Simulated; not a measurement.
# Ni6Nb2, r2SCAN: a self-consistent calculation at fixed positions

Program: an electronic-structure code (development build), plane waves with its own PAW datasets. The cell matches entry 1537949 of the Crystallography Open Database, at 0.981 times its volume per atom.

## Input

Lengths are in Å, energies in eV and positions fractional. Keys for the starting density, mixing and convergence are left out.

```yaml
crystal:
  lattice:
    - [5.082727, 0.0, 0.0]
    - [0.0, 4.232294, 0.0]
    - [0.0, 0.0, 4.53531]
  atoms:
    - { symbol: Ni, position: [0.25, 0.0, 0.833] }
    - { symbol: Ni, position: [0.75, 0.0, 0.833] }
    - { symbol: Ni, position: [0.75, 0.5, 0.167] }
    - { symbol: Ni, position: [0.25, 0.5, 0.167] }
    - { symbol: Nb, position: [0.0, 0.0, 0.33] }
    - { symbol: Nb, position: [0.5, 0.5, 0.67] }
    - { symbol: Ni, position: [0.0, 0.5, 0.67] }
    - { symbol: Ni, position: [0.5, 0.0, 0.33] }
kpoints:
  mp_grid: { grid: [4, 4, 4], shift: [0.0, 0.5, 0.5] }
magnetization:
  spin_polarized: false
scf:
  occupations: { method: fermi_dirac }
  lower_state_search: "off"
hamiltonian:
  pseudopotentials: { kind: paw }
  xc: r2scan
basis:
  ecutwfc: 500
```

## Result

- Free energy: -44201.1921 eV per cell, -5525.1490 eV per atom (its zero depends on the PAW datasets)
- Energy extrapolated to zero smearing: -44201.1014 eV per cell
- Valence electrons: 134
- k-points at the start of the run: 12
- Spin: not polarised

Electrons near each atom are the smooth valence density's integral over a sphere (radii in Å: Ni 1.38, Nb 1.40). The spheres may overlap, only waves up to 11 Å⁻¹ are summed, and the values aren't ionic charges.

| Atom | Electrons |
|---|---|
| Ni 1 | 18.07 |
| Ni 2 | 18.07 |
| Ni 3 | 18.07 |
| Ni 4 | 18.07 |
| Nb 5 | 11.62 |
| Nb 6 | 11.62 |
| Ni 7 | 18.05 |
| Ni 8 | 18.05 |

Long-wave Fourier components of the smooth valence density, as its integral over the cell times exp(-iG·r), in electrons:

| h k l | d, Å | Re | Im |
|---|---|---|---|
| 0 0 1 | 4.535 | 7.05 | 0.00 |
| 1 0 1 | 3.384 | 0.00 | 11.8 |
| 1 0 -1 | 3.384 | 0.00 | -11.8 |
| 1 1 0 | 3.252 | -13.6 | 0.00 |
| 1 -1 0 | 3.252 | -13.6 | 0.00 |
| 0 1 1 | 3.094 | 0.00 | 11.6 |
| 0 1 -1 | 3.094 | 0.00 | -11.6 |
| 1 1 1 | 2.643 | 6.76 | 0.00 |
| 1 1 -1 | 2.643 | 6.76 | 0.00 |
| 1 -1 1 | 2.643 | 6.76 | 0.00 |
| 1 -1 -1 | 2.643 | 6.76 | 0.00 |
| 2 0 0 | 2.541 | -13.9 | 0.00 |
| 0 0 2 | 2.268 | -40.5 | 0.00 |
| 2 0 1 | 2.217 | -37.8 | 0.00 |

This state isn't known to be the ground state.
